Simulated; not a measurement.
# GdB2Co2, PBE: a self-consistent calculation at fixed positions

Program: an electronic-structure code (development build), plane waves with its own PAW datasets. The cell is strained, with displaced atoms. It was generated, and needn't be a real material.

## Input

Lengths are in Å, energies in eV and positions fractional. Keys for the starting density, mixing and convergence are left out.

```yaml
crystal:
  lattice:
    - [-0.001022, 3.581335, -0.00272]
    - [3.581143, -0.001022, 0.000251]
    - [1.789726, 1.793787, -4.787023]
  atoms:
    - { symbol: Gd, position: [0.991605, 0.959981, 0.99284] }
    - { symbol: B, position: [0.324253, 0.364396, 0.220917] }
    - { symbol: B, position: [0.609003, 0.568107, 0.735737] }
    - { symbol: Co, position: [0.750244, 0.315685, 0.440931] }
    - { symbol: Co, position: [0.265192, 0.792585, 0.47901] }
kpoints:
  mp_grid: { grid: [5, 5, 4], shift: [0.0, 0.0, 0.5] }
magnetization:
  spin_polarized: false
scf:
  occupations: { method: fermi_dirac }
  lower_state_search: "off"
hamiltonian:
  pseudopotentials: { kind: paw }
  xc: pbe
basis:
  ecutwfc: 420
```

## Result

- Free energy: -19890.6299 eV per cell, -3978.1260 eV per atom (its zero depends on the PAW datasets)
- Energy extrapolated to zero smearing: -19890.2145 eV per cell
- Valence electrons: 58
- k-points at the start of the run: 50
- Spin: not polarised

Electrons near each atom are the smooth valence density's integral over a sphere (radii in Å: Gd 1.40, B 1.15, Co 1.39). The spheres may overlap, only waves up to 11 Å⁻¹ are summed, and the values aren't ionic charges.

| Atom | Electrons |
|---|---|
| Gd 1 | 16.02 |
| B 2 | 2.88 |
| B 3 | 2.69 |
| Co 4 | 17.21 |
| Co 5 | 17.07 |

Long-wave Fourier components of the smooth valence density, as its integral over the cell times exp(-iG·r), in electrons:

| h k l | d, Å | Re | Im |
|---|---|---|---|
| 0 0 1 | 4.786 | -14.4 | -6.76 |
| 1 0 1 | 3.356 | 13.4 | 1.11 |
| 0 1 0 | 3.354 | 6.79 | 2.96 |
| 0 1 1 | 3.354 | 7.85 | 2.79 |
| 1 0 0 | 3.353 | 8.32 | 0.22 |
| 1 -1 0 | 2.533 | -11.1 | -8.30 |
| 1 1 1 | 2.532 | -12.5 | 7.29 |
| 0 0 2 | 2.393 | 25.2 | 10.5 |
| 1 0 2 | 2.384 | 3.49 | -1.07 |
| 0 1 -1 | 2.382 | 12.5 | -0.57 |
| 0 1 2 | 2.382 | 12.5 | 3.99 |
| 1 0 -1 | 2.381 | 8.06 | 0.63 |
| 1 -1 1 | 2.240 | 25.4 | 9.37 |
| 1 1 2 | 2.239 | 27.5 | 5.28 |

This state isn't known to be the ground state.
